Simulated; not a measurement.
# Lu4Pd4Pb2, r2SCAN: a self-consistent calculation at fixed positions

Program: an electronic-structure code (development build), plane waves with its own PAW datasets. The cell is a known structure type with other elements put in, at an estimated volume. It was generated, and needn't be a real material.

## Input

Lengths are in Å, energies in eV and positions fractional. Keys for the starting density, mixing and convergence are left out.

```yaml
crystal:
  lattice:
    - [7.560704, 0.0, 0.0]
    - [0.0, 7.560704, 0.0]
    - [0.0, 0.0, 3.598073]
  atoms:
    - { symbol: Lu, position: [0.1744, 0.6744, 0.5] }
    - { symbol: Lu, position: [0.3256, 0.1744, 0.5] }
    - { symbol: Lu, position: [0.8256, 0.3256, 0.5] }
    - { symbol: Lu, position: [0.6744, 0.8256, 0.5] }
    - { symbol: Pd, position: [0.3763, 0.8763, 0.0] }
    - { symbol: Pd, position: [0.1237, 0.3763, 0.0] }
    - { symbol: Pd, position: [0.6237, 0.1237, 0.0] }
    - { symbol: Pd, position: [0.8763, 0.6237, 0.0] }
    - { symbol: Pb, position: [0.0, 0.0, 0.0] }
    - { symbol: Pb, position: [0.5, 0.5, 0.0] }
kpoints:
  mp_grid: { grid: [3, 3, 5], shift: [0.0, 0.0, 0.0] }
magnetization:
  spin_polarized: false
scf:
  occupations: { method: gaussian, width: 0.0575 }
  lower_state_search: "off"
hamiltonian:
  pseudopotentials: { kind: paw }
  xc: r2scan
basis:
  ecutwfc: 500
```

## Result

- Free energy: -110767.7658 eV per cell, -11076.7766 eV per atom (its zero depends on the PAW datasets)
- Energy extrapolated to zero smearing: -110767.7618 eV per cell
- Valence electrons: 200
- k-points at the start of the run: 9
- Spin: not polarised

Electrons near each atom are the smooth valence density's integral over a sphere (radii in Å: Lu 1.40, Pd 1.40, Pb 1.40). The spheres may overlap, only waves up to 11 Å⁻¹ are summed, and the values aren't ionic charges.

| Atom | Electrons |
|---|---|
| Lu 1 | 22.91 |
| Lu 2 | 22.91 |
| Lu 3 | 22.91 |
| Lu 4 | 22.91 |
| Pd 5 | 17.51 |
| Pd 6 | 17.51 |
| Pd 7 | 17.51 |
| Pd 8 | 17.51 |
| Pb 9 | 12.19 |
| Pb 10 | 12.19 |

Long-wave Fourier components of the smooth valence density, as its integral over the cell times exp(-iG·r), in electrons:

| h k l | d, Å | Re | Im |
|---|---|---|---|
| 1 1 0 | 5.346 | -27.4 | 0.00 |
| 1 -1 0 | 5.346 | -27.4 | 0.00 |
| 0 2 0 | 3.780 | -25.4 | 0.00 |
| 2 0 0 | 3.780 | -25.4 | 0.00 |
| 0 0 1 | 3.598 | -4.60 | 0.00 |
| 1 2 0 | 3.381 | -17.2 | 0.00 |
| 1 -2 0 | 3.381 | 17.2 | 0.00 |
| 2 1 0 | 3.381 | 17.2 | 0.00 |
| 2 -1 0 | 3.381 | -17.2 | 0.00 |
| 1 1 1 | 2.985 | 5.63 | 0.00 |
| 1 1 -1 | 2.985 | 5.63 | 0.00 |
| 1 -1 1 | 2.985 | 5.63 | 0.00 |
| 1 -1 -1 | 2.985 | 5.63 | 0.00 |
| 2 2 0 | 2.673 | 34.9 | 0.00 |

This state isn't known to be the ground state.
